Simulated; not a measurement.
# Te2OsC6, PBE: a self-consistent calculation at fixed positions

Program: an electronic-structure code (development build), plane waves with its own PAW datasets. The cell is a known structure type with other elements put in, at an estimated volume. It was generated, and needn't be a real material.

## Input

Lengths are in Å, energies in eV and positions fractional. Keys for the starting density, mixing and convergence are left out.

```yaml
crystal:
  lattice:
    - [6.56072, 0.0, 0.0]
    - [-3.28036, 5.681754, 0.0]
    - [0.0, 0.0, 3.3238]
  atoms:
    - { symbol: Te, position: [0.3333, 0.6667, 0.0] }
    - { symbol: Te, position: [0.6667, 0.3333, 0.0] }
    - { symbol: Os, position: [0.0, 0.0, 0.5] }
    - { symbol: C, position: [0.6126, 0.0, 0.5] }
    - { symbol: C, position: [0.3874, 0.3874, 0.5] }
    - { symbol: C, position: [0.0, 0.6126, 0.5] }
    - { symbol: C, position: [0.2386, 0.0, 0.0] }
    - { symbol: C, position: [0.7614, 0.7614, 0.0] }
    - { symbol: C, position: [0.0, 0.2386, 0.0] }
kpoints:
  mp_grid: { grid: [3, 3, 5], shift: [0.0, 0.0, 0.0] }
magnetization:
  spin_polarized: false
scf:
  occupations: { method: fermi_dirac }
  lower_state_search: "off"
hamiltonian:
  pseudopotentials: { kind: paw }
  xc: pbe
basis:
  ecutwfc: 420
```

## Result

- Free energy: -26826.3476 eV per cell, -2980.7053 eV per atom (its zero depends on the PAW datasets)
- Energy extrapolated to zero smearing: -26826.2841 eV per cell
- Valence electrons: 72
- k-points at the start of the run: 12
- Spin: not polarised

Electrons near each atom are the smooth valence density's integral over a sphere (radii in Å: Te 1.40, Os 1.40, C 1.06). The spheres may overlap, only waves up to 11 Å⁻¹ are summed, and the values aren't ionic charges.

| Atom | Electrons |
|---|---|
| Te 1 | 13.88 |
| Te 2 | 13.88 |
| Os 3 | 14.69 |
| C 4 | 3.22 |
| C 5 | 3.22 |
| C 6 | 3.22 |
| C 7 | 3.34 |
| C 8 | 3.34 |
| C 9 | 3.34 |

Long-wave Fourier components of the smooth valence density, as its integral over the cell times exp(-iG·r), in electrons:

| h k l | d, Å | Re | Im |
|---|---|---|---|
| 0 1 0 | 5.682 | 2.16 | 0.00 |
| 1 0 0 | 5.682 | 2.16 | 0.00 |
| 1 -1 0 | 5.682 | 2.14 | 0.00 |
| 0 0 1 | 3.324 | 10.2 | 0.00 |
| 1 1 0 | 3.280 | 24.2 | 0.95 |
| 1 -2 0 | 3.280 | 24.2 | 0.95 |
| 2 -1 0 | 3.280 | 24.2 | -0.95 |
| 0 1 1 | 2.869 | -14.0 | 0.00 |
| 0 1 -1 | 2.869 | -14.0 | 0.00 |
| 1 0 1 | 2.869 | -14.0 | 0.00 |
| 1 0 -1 | 2.869 | -14.0 | 0.00 |
| 1 -1 1 | 2.869 | -14.0 | 0.00 |
| 1 -1 -1 | 2.869 | -14.0 | 0.00 |
| 0 2 0 | 2.841 | 0.34 | 0.00 |

This state isn't known to be the ground state.
